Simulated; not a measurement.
# As2Sr2Ag2, PBE: a self-consistent calculation at fixed positions

Program: an electronic-structure code (development build), plane waves with its own PAW datasets. The cell is a known structure type with other elements put in, at an estimated volume. It was generated, and needn't be a real material.

## Input

Lengths are in Å, energies in eV and positions fractional. Keys for the starting density, mixing and convergence are left out.

```yaml
crystal:
  lattice:
    - [4.557294, 0.0, 0.0]
    - [-2.278647, 3.946737, 0.0]
    - [0.0, 0.0, 8.506812]
  atoms:
    - { symbol: As, position: [0.3333, 0.6667, 0.25] }
    - { symbol: As, position: [0.6666, 0.3333, 0.75] }
    - { symbol: Sr, position: [0.0, 0.0, 0.0] }
    - { symbol: Sr, position: [0.0, 0.0, 0.5] }
    - { symbol: Ag, position: [0.3333, 0.6667, 0.75] }
    - { symbol: Ag, position: [0.6666, 0.3333, 0.25] }
kpoints:
  mp_grid: { grid: [5, 5, 2], shift: [0.0, 0.0, 0.0] }
magnetization:
  spin_polarized: false
scf:
  occupations: { method: methfessel_paxton, width: 0.04 }
  lower_state_search: "off"
hamiltonian:
  pseudopotentials: { kind: paw }
  xc: pbe
basis:
  ecutwfc: 420
```

## Result

- Free energy: -31986.5630 eV per cell, -5331.0938 eV per atom (its zero depends on the PAW datasets)
- Energy extrapolated to zero smearing: -31986.5629 eV per cell
- Valence electrons: 88
- k-points at the start of the run: 18
- Spin: not polarised

Electrons near each atom are the smooth valence density's integral over a sphere (radii in Å: As 1.40, Sr 1.40, Ag 1.40). The spheres may overlap, only waves up to 11 Å⁻¹ are summed, and the values aren't ionic charges.

| Atom | Electrons |
|---|---|
| As 1 | 14.09 |
| As 2 | 14.09 |
| Sr 3 | 8.00 |
| Sr 4 | 8.00 |
| Ag 5 | 18.15 |
| Ag 6 | 18.15 |

Long-wave Fourier components of the smooth valence density, as its integral over the cell times exp(-iG·r), in electrons:

| h k l | d, Å | Re | Im |
|---|---|---|---|
| 0 0 2 | 4.253 | -42.1 | 0.00 |
| 0 1 0 | 3.947 | -14.6 | 0.00 |
| 1 0 0 | 3.947 | -14.6 | -0.01 |
| 1 -1 0 | 3.947 | -14.6 | -0.01 |
| 0 1 1 | 3.580 | -4.98 | 0.00 |
| 0 1 -1 | 3.580 | 4.98 | 0.00 |
| 1 0 1 | 3.580 | 4.98 | 0.00 |
| 1 0 -1 | 3.580 | -4.98 | 0.00 |
| 1 -1 1 | 3.580 | -4.98 | 0.00 |
| 1 -1 -1 | 3.580 | 4.98 | 0.00 |
| 0 1 2 | 2.893 | 30.9 | 0.00 |
| 0 1 -2 | 2.893 | 30.9 | 0.00 |
| 1 0 2 | 2.893 | 30.9 | 0.01 |
| 1 0 -2 | 2.893 | 30.9 | 0.01 |

This state isn't known to be the ground state.
